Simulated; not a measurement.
# K4Ag2Sb2, a composed functional: a self-consistent calculation at fixed positions

Program: an electronic-structure code (development build), plane waves with its own PAW datasets. The cell is strained, with displaced atoms. It was generated, and needn't be a real material.

## Input

Lengths are in Å, energies in eV and positions fractional. Keys for the starting density, mixing and convergence are left out.

```yaml
crystal:
  lattice:
    - [5.206639, 4.084639, -0.01555]
    - [5.212843, -4.092452, 0.022123]
    - [-0.003954, 0.028539, -6.192714]
  atoms:
    - { symbol: K, position: [0.666145, 0.998398, 0.757834] }
    - { symbol: K, position: [0.318333, 0.048564, 0.266053] }
    - { symbol: K, position: [0.985676, 0.66044, 0.227514] }
    - { symbol: K, position: [0.023695, 0.327198, 0.749676] }
    - { symbol: Ag, position: [0.501608, 0.498802, 0.988625] }
    - { symbol: Ag, position: [0.508057, 0.489855, 0.460642] }
    - { symbol: Sb, position: [0.233159, 0.775572, 0.744264] }
    - { symbol: Sb, position: [0.770928, 0.237281, 0.229943] }
kpoints:
  mp_grid: { grid: [3, 3, 3], shift: [0.0, 0.5, 0.5] }
magnetization:
  spin_polarized: false
scf:
  occupations: { method: fermi_dirac }
  lower_state_search: "off"
hamiltonian:
  pseudopotentials: { kind: paw }
  xc: { exchange: r2scan, correlation: pbesol }
basis:
  ecutwfc: 500
```

## Result

- Free energy: -34428.9136 eV per cell, -4303.6142 eV per atom (its zero depends on the PAW datasets)
- Energy extrapolated to zero smearing: -34428.9136 eV per cell
- Valence electrons: 104
- k-points at the start of the run: 14
- Spin: not polarised

Electrons near each atom are the smooth valence density's integral over a sphere (radii in Å: K 1.40, Ag 1.40, Sb 1.40). The spheres may overlap, only waves up to 11 Å⁻¹ are summed, and the values aren't ionic charges.

| Atom | Electrons |
|---|---|
| K 1 | 7.85 |
| K 2 | 7.85 |
| K 3 | 7.85 |
| K 4 | 7.85 |
| Ag 5 | 18.10 |
| Ag 6 | 18.10 |
| Sb 7 | 13.17 |
| Sb 8 | 13.28 |

Long-wave Fourier components of the smooth valence density, as the integral over the cell of the density times exp(-iG·r), in electrons:

| h k l | d, Å | Re | Im |
|---|---|---|---|
| 0 1 0 | 6.437 | -24.0 | -3.83 |
| 1 0 0 | 6.428 | -23.2 | 0.22 |
| 0 0 1 | 6.192 | 2.32 | -2.75 |
| 1 1 0 | 5.210 | 41.1 | -0.39 |
| 0 1 -1 | 4.481 | 12.9 | -4.43 |
| 1 0 1 | 4.474 | 14.0 | 4.09 |
| 1 0 -1 | 4.445 | -12.5 | 0.38 |
| 0 1 1 | 4.445 | -15.2 | 4.33 |
| 1 -1 0 | 4.088 | -0.59 | -3.03 |
| 1 1 -1 | 3.989 | 1.08 | 2.65 |
| 1 1 1 | 3.984 | 1.20 | -0.34 |
| 1 -1 1 | 3.426 | -17.1 | -1.96 |
| 1 -1 -1 | 3.397 | 15.4 | 5.42 |
| 0 2 0 | 3.219 | 12.7 | 0.00 |

This state isn't known to be the ground state.
